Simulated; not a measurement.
# Tm2In6, PBE: a self-consistent calculation at fixed positions

Program: an electronic-structure code (development build), plane waves with its own PAW datasets. The cell matches entry 1538914 of the Crystallography Open Database, at 0.975 times its volume per atom.

## Input

Lengths are in Å, energies in eV and positions fractional. Keys for the starting density, mixing and convergence are left out.

```yaml
crystal:
  lattice:
    - [4.41802552, 4.41802552, 0.0]
    - [4.41802552, -4.41802552, 0.0]
    - [0.0, 0.0, 4.41802552]
  atoms:
    - { symbol: Tm, position: [0.0, 0.0, 0.0], spin: 2.0 }
    - { symbol: Tm, position: [0.5, 0.5, 0.0], spin: -2.0 }
    - { symbol: In, position: [0.25, 0.75, 0.5] }
    - { symbol: In, position: [0.75, 0.25, 0.5] }
    - { symbol: In, position: [0.25, 0.25, 0.5] }
    - { symbol: In, position: [0.75, 0.75, 0.5] }
    - { symbol: In, position: [0.0, 0.5, 0.0] }
    - { symbol: In, position: [0.5, 0.0, 0.0] }
kpoints:
  mp_grid: { grid: [3, 3, 4], shift: [0.0, 0.0, 0.5] }
magnetization:
  spin_polarized: true
scf:
  occupations: { method: fermi_dirac, width: 0.0146 }
hamiltonian:
  pseudopotentials: { kind: paw }
  xc: pbe
basis:
  ecutwfc: 420
```

## Result

- Free energy: -59412.2165 eV per cell, -7426.5271 eV per atom (its zero depends on the PAW datasets)
- Energy extrapolated to zero smearing: -59412.2133 eV per cell
- Valence electrons: 124
- k-points at the start of the run: 18 (the crystal's symmetry wasn't imposed)
- Spin: collinear
- Total spin moment of the cell: about -0.1 μB

Electrons near each atom are the smooth valence density's integral over a sphere (radii in Å: Tm 1.40, In 1.40). The spheres may overlap, only waves up to 11 Å⁻¹ are summed, and the values aren't ionic charges. The spin moments are the program's own, from other spheres that don't overlap.

| Atom | Electrons | Spin moment, μB |
|---|---|---|
| Tm 1 | 21.01 | 1.27 |
| Tm 2 | 21.01 | -1.31 |
| In 3 | 11.66 | -0.01 |
| In 4 | 11.66 | -0.01 |
| In 5 | 11.66 | -0.01 |
| In 6 | 11.66 | -0.01 |
| In 7 | 11.65 | 0.00 |
| In 8 | 11.65 | 0.00 |

Long-wave Fourier components of the smooth valence density, as its integral over the cell times exp(-iG·r), in electrons:

| h k l | d, Å | Re | Im |
|---|---|---|---|
| 0 0 1 | 4.418 | 18.0 | 0.00 |
| 1 1 0 | 4.418 | 18.0 | 0.00 |
| 1 -1 0 | 4.418 | 18.0 | 0.00 |
| 0 2 0 | 3.124 | 16.5 | 0.00 |
| 1 1 1 | 3.124 | 16.5 | 0.00 |
| 1 1 -1 | 3.124 | 16.5 | 0.00 |
| 1 -1 1 | 3.124 | 16.5 | 0.00 |
| 1 -1 -1 | 3.124 | 16.5 | 0.00 |
| 2 0 0 | 3.124 | 16.5 | 0.00 |
| 0 2 1 | 2.551 | 66.8 | 0.00 |
| 0 2 -1 | 2.551 | 66.8 | 0.00 |
| 2 0 1 | 2.551 | 66.8 | 0.00 |
| 2 0 -1 | 2.551 | 66.8 | 0.00 |
| 0 0 2 | 2.209 | 57.8 | 0.00 |

This state isn't known to be the ground state. An open f shell has many self-consistent states, and a run often ends in a higher one.
